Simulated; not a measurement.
# HoRh3B, r2SCAN: a self-consistent calculation at fixed positions

Program: an electronic-structure code (development build), plane waves with its own PAW datasets. The cell is a known structure type with other elements put in, then strained and with its atoms displaced. It was generated, and needn't be a real material.

## Input

Lengths are in Å, energies in eV and positions fractional. Keys for the starting density, mixing and convergence are left out.

```yaml
crystal:
  lattice:
    - [4.202533, 0.067264, 0.047749]
    - [0.067264, 4.182927, -0.082842]
    - [0.047749, -0.082842, 4.138336]
  atoms:
    - { symbol: Ho, position: [0.06047, 0.981426, 0.033841] }
    - { symbol: Rh, position: [0.978749, 0.426279, 0.493417] }
    - { symbol: Rh, position: [0.510281, 0.997292, 0.473648] }
    - { symbol: Rh, position: [0.551262, 0.492016, 0.960352] }
    - { symbol: B, position: [0.534477, 0.484939, 0.432577] }
kpoints:
  mp_grid: { grid: [4, 4, 4], shift: [0.0, 0.0, 0.0] }
magnetization:
  spin_polarized: false
scf:
  occupations: { method: fermi_dirac, width: 0.1298 }
  lower_state_search: standard
hamiltonian:
  pseudopotentials: { kind: paw }
  xc: r2scan
basis:
  ecutwfc: 500
```

## Result

- Free energy: -30733.0475 eV per cell, -6146.6095 eV per atom (its zero depends on the PAW datasets)
- Energy extrapolated to zero smearing: -30732.7377 eV per cell
- Valence electrons: 75
- k-points at the start of the run: 36
- Spin: not polarised

Electrons near each atom are the smooth valence density's integral over a sphere (radii in Å: Ho 1.40, Rh 1.40, B 1.15). The spheres may overlap, only waves up to 11 Å⁻¹ are summed, and the values aren't ionic charges.

| Atom | Electrons |
|---|---|
| Ho 1 | 19.09 |
| Rh 2 | 16.65 |
| Rh 3 | 16.57 |
| Rh 4 | 16.59 |
| B 5 | 3.61 |

Long-wave Fourier components of the smooth valence density, as its integral over the cell times exp(-iG·r), in electrons:

| h k l | d, Å | Re | Im |
|---|---|---|---|
| 1 0 0 | 4.200 | 0.48 | 1.24 |
| 0 1 0 | 4.179 | 2.34 | -4.69 |
| 0 0 1 | 4.135 | 0.63 | -3.74 |
| 1 1 0 | 3.012 | 5.15 | -12.2 |
| 0 1 -1 | 3.000 | 2.72 | 12.1 |
| 1 0 1 | 2.982 | 1.91 | -7.28 |
| 1 -1 0 | 2.915 | 2.26 | -6.31 |
| 1 0 -1 | 2.912 | 5.00 | -0.73 |
| 0 1 1 | 2.882 | 3.11 | -0.53 |
| 1 1 -1 | 2.449 | 34.3 | -1.64 |
| 1 -1 1 | 2.434 | 33.4 | -10.3 |
| 1 1 1 | 2.421 | 33.4 | 0.53 |
| 1 -1 -1 | 2.334 | 32.4 | -12.3 |
| 2 0 0 | 2.100 | 27.4 | -10.3 |

This state isn't known to be the ground state.
